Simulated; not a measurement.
# K2OsBr6, r2SCAN with spin-orbit coupling: a self-consistent calculation at fixed positions

Program: an electronic-structure code (development build), plane waves with its own PAW datasets. The cell matches entry 1011312 of the Crystallography Open Database, at 1.039 times its volume per atom.

## Input

Lengths are in Å, energies in eV and positions fractional. Keys for the starting density, mixing and convergence are left out.

```yaml
crystal:
  lattice:
    - [0.0, 5.215597, 5.215597]
    - [5.215597, 0.0, 5.215597]
    - [5.215597, 5.215597, 0.0]
  atoms:
    - { symbol: K, position: [0.25, 0.25, 0.25] }
    - { symbol: K, position: [0.75, 0.75, 0.75] }
    - { symbol: Os, position: [0.0, 0.0, 0.0] }
    - { symbol: Br, position: [0.756, 0.244, 0.244] }
    - { symbol: Br, position: [0.244, 0.756, 0.244] }
    - { symbol: Br, position: [0.244, 0.756, 0.756] }
    - { symbol: Br, position: [0.756, 0.244, 0.756] }
    - { symbol: Br, position: [0.244, 0.244, 0.756] }
    - { symbol: Br, position: [0.756, 0.756, 0.244] }
kpoints:
  mp_grid: { grid: [3, 3, 3], shift: [0.0, 0.0, 0.0] }
magnetization:
  noncollinear: true
  spin_orbit: true
scf:
  occupations: { method: gaussian, width: 0.1376 }
hamiltonian:
  pseudopotentials: { kind: paw_fr }
  xc: r2scan
basis:
  ecutwfc: 500
```

## Result

- Free energy: -31202.8048 eV per cell, -3466.9783 eV per atom (its zero depends on the PAW datasets)
- Energy extrapolated to zero smearing: -31202.7910 eV per cell
- Valence electrons: 76
- k-points at the start of the run: 4
- Spin: spinor wavefunctions, with every site's spin moment under 0.01 μB

Electrons near each atom are the smooth valence density's integral over a sphere (radii in Å: K 1.40, Os 1.40, Br 1.40). The spheres may overlap, only waves up to 11 Å⁻¹ are summed, and the values aren't ionic charges.

| Atom | Electrons |
|---|---|
| K 1 | 7.78 |
| K 2 | 7.78 |
| Os 3 | 14.54 |
| Br 4 | 6.10 |
| Br 5 | 6.10 |
| Br 6 | 6.10 |
| Br 7 | 6.10 |
| Br 8 | 6.10 |
| Br 9 | 6.10 |

Long-wave Fourier components of the smooth valence density, as its integral over the cell times exp(-iG·r), in electrons:

| h k l | d, Å | Re | Im |
|---|---|---|---|
| 0 1 0 | 6.022 | 14.9 | 0.00 |
| 1 0 0 | 6.022 | 14.9 | 0.00 |
| 1 1 1 | 6.022 | 14.9 | 0.00 |
| 0 0 1 | 6.022 | 14.9 | 0.00 |
| 0 1 1 | 5.216 | 9.34 | 0.00 |
| 1 0 1 | 5.216 | 9.34 | 0.00 |
| 1 1 0 | 5.216 | 9.34 | 0.00 |
| 1 1 2 | 3.688 | 14.5 | 0.00 |
| 1 2 1 | 3.688 | 14.5 | 0.00 |
| 1 -1 0 | 3.688 | 14.5 | 0.00 |
| 2 1 1 | 3.688 | 14.5 | 0.00 |
| 0 1 -1 | 3.688 | 14.5 | 0.00 |
| 1 0 -1 | 3.688 | 14.5 | 0.00 |
| 1 -1 1 | 3.145 | 9.17 | 0.00 |

A later search on this cell and these settings reached a state 24 meV per atom lower, so the state above isn't the ground state.
